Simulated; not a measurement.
# Ba4Si4N8, PBE: a self-consistent calculation at fixed positions

Program: an electronic-structure code (development build), plane waves with its own PAW datasets. The cell is disordered. It was generated, and needn't be a real material.

## Input

Lengths are in Å, energies in eV and positions fractional. Keys for the starting density, mixing and convergence are left out.

```yaml
crystal:
  lattice:
    - [7.106942, 0.024616, -0.096855]
    - [-1.258047, 5.560809, 0.816223]
    - [0.288849, 0.953884, 6.55399]
  atoms:
    - { symbol: Ba, position: [0.204596, 0.159235, 0.960336] }
    - { symbol: Ba, position: [0.793956, 0.430214, 0.195391] }
    - { symbol: Ba, position: [0.701594, 0.585097, 0.662449] }
    - { symbol: Ba, position: [0.404931, 0.008239, 0.53557] }
    - { symbol: Si, position: [0.168856, 0.649787, 0.95975] }
    - { symbol: Si, position: [0.361427, 0.754774, 0.211366] }
    - { symbol: Si, position: [0.028155, 0.913151, 0.382159] }
    - { symbol: Si, position: [0.116895, 0.551232, 0.461159] }
    - { symbol: "N", position: [0.883045, 0.859713, 0.8992] }
    - { symbol: "N", position: [0.777152, 0.170514, 0.919364] }
    - { symbol: "N", position: [0.133822, 0.32735, 0.280311] }
    - { symbol: "N", position: [0.55023, 0.678682, 0.993785] }
    - { symbol: "N", position: [0.932035, 0.146425, 0.510217] }
    - { symbol: "N", position: [0.544919, 0.071767, 0.050765] }
    - { symbol: "N", position: [0.661206, 0.82644, 0.243747] }
    - { symbol: "N", position: [0.951149, 0.301851, 0.70438] }
kpoints:
  mp_grid: { grid: [3, 4, 3], shift: [0.5, 0.0, 0.0] }
magnetization:
  spin_polarized: false
scf:
  occupations: { method: fermi_dirac }
  lower_state_search: "off"
hamiltonian:
  pseudopotentials: { kind: paw }
  xc: pbe
basis:
  ecutwfc: 420
```

## Result

- Free energy: -29394.8553 eV per cell, -1837.1785 eV per atom (its zero depends on the PAW datasets)
- Energy extrapolated to zero smearing: -29394.7064 eV per cell
- Valence electrons: 96
- k-points at the start of the run: 19
- Spin: not polarised

Electrons near each atom are the smooth valence density's integral over a sphere (radii in Å: Ba 1.40, Si 1.40, N 1.02). The spheres may overlap, only waves up to 11 Å⁻¹ are summed, and the values aren't ionic charges.

| Atom | Electrons |
|---|---|
| Ba 1 | 7.63 |
| Ba 2 | 7.61 |
| Ba 3 | 7.53 |
| Ba 4 | 7.50 |
| Si 5 | 3.30 |
| Si 6 | 3.93 |
| Si 7 | 3.63 |
| Si 8 | 3.97 |
| N 9 | 4.41 |
| N 10 | 4.54 |
| N 11 | 4.68 |
| N 12 | 4.47 |
| N 13 | 4.64 |
| N 14 | 4.63 |
| N 15 | 4.48 |
| N 16 | 4.72 |

Long-wave Fourier components of the smooth valence density, as the integral over the cell of the density times exp(-iG·r), in electrons:

| h k l | d, Å | Re | Im |
|---|---|---|---|
| 1 0 0 | 6.907 | 5.24 | 9.59 |
| 0 0 1 | 6.355 | 7.48 | -2.88 |
| 0 1 0 | 5.392 | 4.89 | -4.27 |
| 1 0 1 | 4.915 | -8.27 | 5.73 |
| 0 1 1 | 4.843 | 3.63 | 2.01 |
| 1 -1 0 | 4.835 | -1.34 | 6.25 |
| 1 0 -1 | 4.471 | -1.70 | 0.11 |
| 1 -1 -1 | 4.251 | 0.38 | -2.86 |
| 1 1 0 | 3.837 | -8.03 | -16.6 |
| 1 1 1 | 3.731 | 1.31 | 9.68 |
| 0 1 -1 | 3.635 | -0.17 | -0.53 |
| 1 -1 1 | 3.541 | 5.88 | 4.06 |
| 2 0 0 | 3.454 | -2.69 | -1.69 |
| 2 -1 0 | 3.277 | 3.12 | 6.03 |

This state isn't known to be the ground state.
